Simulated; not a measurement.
# Ni7Ca3Hg2, r2SCAN: a self-consistent calculation at fixed positions

Program: an electronic-structure code (development build), plane waves with its own PAW datasets. The cell is a known structure type with other elements put in, then strained and with its atoms displaced. It was generated, and needn't be a real material.

## Input

Lengths are in Å, energies in eV and positions fractional. Keys for the starting density, mixing and convergence are left out.

```yaml
crystal:
  lattice:
    - [5.804006, -0.166066, 0.026047]
    - [-3.04582, 4.973163, -0.069658]
    - [-2.913857, 1.622479, 7.685312]
  atoms:
    - { symbol: Ni, position: [0.02935, 0.010778, 0.997769] }
    - { symbol: Ca, position: [0.495851, 0.481505, 0.528416] }
    - { symbol: Ni, position: [0.904443, 0.032536, 0.283957] }
    - { symbol: Ni, position: [0.895805, 0.550129, 0.339545] }
    - { symbol: Ni, position: [0.452785, 0.101268, 0.312283] }
    - { symbol: Ni, position: [0.99183, 0.855485, 0.697606] }
    - { symbol: Ni, position: [0.535122, 0.900412, 0.696781] }
    - { symbol: Ni, position: [0.058661, 0.415948, 0.689069] }
    - { symbol: Hg, position: [0.185886, 0.812109, 0.515871] }
    - { symbol: Hg, position: [0.850647, 0.174012, 0.510482] }
    - { symbol: Ca, position: [0.355761, 0.621597, 0.077463] }
    - { symbol: Ca, position: [0.64945, 0.357419, 0.902458] }
kpoints:
  mp_grid: { grid: [4, 4, 3], shift: [0.5, 0.5, 0.5] }
magnetization:
  spin_polarized: false
scf:
  occupations: { method: methfessel_paxton, width: 0.0314 }
  lower_state_search: "off"
hamiltonian:
  pseudopotentials: { kind: paw }
  xc: r2scan
basis:
  ecutwfc: 500
```

## Result

- Free energy: -74024.9984 eV per cell, -6168.7499 eV per atom (its zero depends on the PAW datasets)
- Energy extrapolated to zero smearing: -74024.9984 eV per cell
- Valence electrons: 196
- k-points at the start of the run: 24
- Spin: not polarised

Electrons near each atom are the smooth valence density's integral over a sphere (radii in Å: Ni 1.38, Ca 1.40, Hg 1.40). The spheres may overlap, only waves up to 11 Å⁻¹ are summed, and the values aren't ionic charges.

| Atom | Electrons |
|---|---|
| Ni 1 | 17.15 |
| Ca 2 | 8.52 |
| Ni 3 | 17.49 |
| Ni 4 | 18.56 |
| Ni 5 | 17.91 |
| Ni 6 | 17.83 |
| Ni 7 | 18.53 |
| Ni 8 | 18.74 |
| Hg 9 | 20.01 |
| Hg 10 | 19.85 |
| Ca 11 | 8.34 |
| Ca 12 | 8.38 |

Long-wave Fourier components of the smooth valence density, as its integral over the cell times exp(-iG·r), in electrons:

| h k l | d, Å | Re | Im |
|---|---|---|---|
| 0 0 1 | 7.715 | -50.2 | 7.05 |
| 1 -1 -1 | 4.975 | 50.6 | 5.94 |
| 0 1 0 | 4.800 | 34.5 | 4.12 |
| 1 0 0 | 4.755 | 41.1 | 7.91 |
| 1 -1 0 | 4.713 | -15.5 | -1.47 |
| 1 0 -1 | 4.490 | -18.1 | -10.2 |
| 0 1 1 | 4.463 | -16.7 | -9.13 |
| 0 0 2 | 3.858 | -9.24 | -4.59 |
| 1 -1 -2 | 3.797 | -23.4 | 0.86 |
| 0 1 -1 | 3.775 | 14.6 | 2.12 |
| 1 0 1 | 3.714 | -0.18 | -1.24 |
| 1 -1 1 | 3.466 | 16.8 | -2.87 |
| 1 0 -2 | 3.361 | 21.3 | -9.03 |
| 0 1 2 | 3.322 | 12.8 | -5.78 |

This state isn't known to be the ground state.
